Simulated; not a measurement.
# SiCs2F6, PBE: a self-consistent calculation at fixed positions

Program: an electronic-structure code (development build), plane waves with its own PAW datasets. The cell is strained, with displaced atoms. It was generated, and needn't be a real material.

## Input

Lengths are in Å, energies in eV and positions fractional. Keys for the starting density, mixing and convergence are left out.

```yaml
crystal:
  lattice:
    - [-0.027736, 4.410571, 4.382806]
    - [4.305348, 0.001684, 4.353386]
    - [4.360204, 4.436007, -0.053172]
  atoms:
    - { symbol: Si, position: [0.023188, 0.962392, 0.038717] }
    - { symbol: Cs, position: [0.303397, 0.251814, 0.230299] }
    - { symbol: Cs, position: [0.725447, 0.741597, 0.751473] }
    - { symbol: F, position: [0.827294, 0.153611, 0.254338] }
    - { symbol: F, position: [0.227847, 0.775382, 0.212382] }
    - { symbol: F, position: [0.226685, 0.814696, 0.750657] }
    - { symbol: F, position: [0.796559, 0.228307, 0.804367] }
    - { symbol: F, position: [0.235048, 0.216824, 0.777822] }
    - { symbol: F, position: [0.797763, 0.806862, 0.180366] }
kpoints:
  mp_grid: { grid: [4, 4, 4], shift: [0.5, 0.5, 0.0] }
magnetization:
  spin_polarized: false
scf:
  occupations: { method: fermi_dirac }
  lower_state_search: "off"
hamiltonian:
  pseudopotentials: { kind: paw }
  xc: pbe
basis:
  ecutwfc: 420
```

## Result

- Free energy: -16836.9584 eV per cell, -1870.7732 eV per atom (its zero depends on the PAW datasets)
- Energy extrapolated to zero smearing: -16836.9584 eV per cell
- Valence electrons: 64
- k-points at the start of the run: 32
- Spin: not polarised

Electrons near each atom are the smooth valence density's integral over a sphere (radii in Å: Si 1.40, Cs 1.40, F 0.96). The spheres may overlap, only waves up to 11 Å⁻¹ are summed, and the values aren't ionic charges.

| Atom | Electrons |
|---|---|
| Si 1 | 5.36 |
| Cs 2 | 6.72 |
| Cs 3 | 6.72 |
| F 4 | 6.74 |
| F 5 | 6.77 |
| F 6 | 6.67 |
| F 7 | 6.68 |
| F 8 | 6.66 |
| F 9 | 6.76 |

Long-wave Fourier components of the smooth valence density, as its integral over the cell times exp(-iG·r), in electrons:

| h k l | d, Å | Re | Im |
|---|---|---|---|
| 0 0 1 | 5.118 | 10.3 | 0.11 |
| 1 0 0 | 5.079 | 8.59 | -1.20 |
| 1 1 1 | 5.035 | 13.6 | -1.24 |
| 0 1 0 | 5.033 | 13.5 | 0.63 |
| 1 0 1 | 4.422 | 4.77 | -0.74 |
| 1 1 0 | 4.394 | 5.71 | 0.85 |
| 0 1 1 | 4.346 | 5.49 | -1.84 |
| 0 1 -1 | 3.125 | -2.32 | 2.77 |
| 1 0 -1 | 3.119 | -1.96 | 2.85 |
| 1 1 2 | 3.109 | -1.48 | 3.70 |
| 2 1 1 | 3.109 | -2.16 | -0.05 |
| 1 -1 0 | 3.090 | 0.41 | 1.38 |
| 1 2 1 | 3.061 | -0.79 | -0.47 |
| 1 0 2 | 2.674 | -5.57 | 2.32 |

This state isn't known to be the ground state.
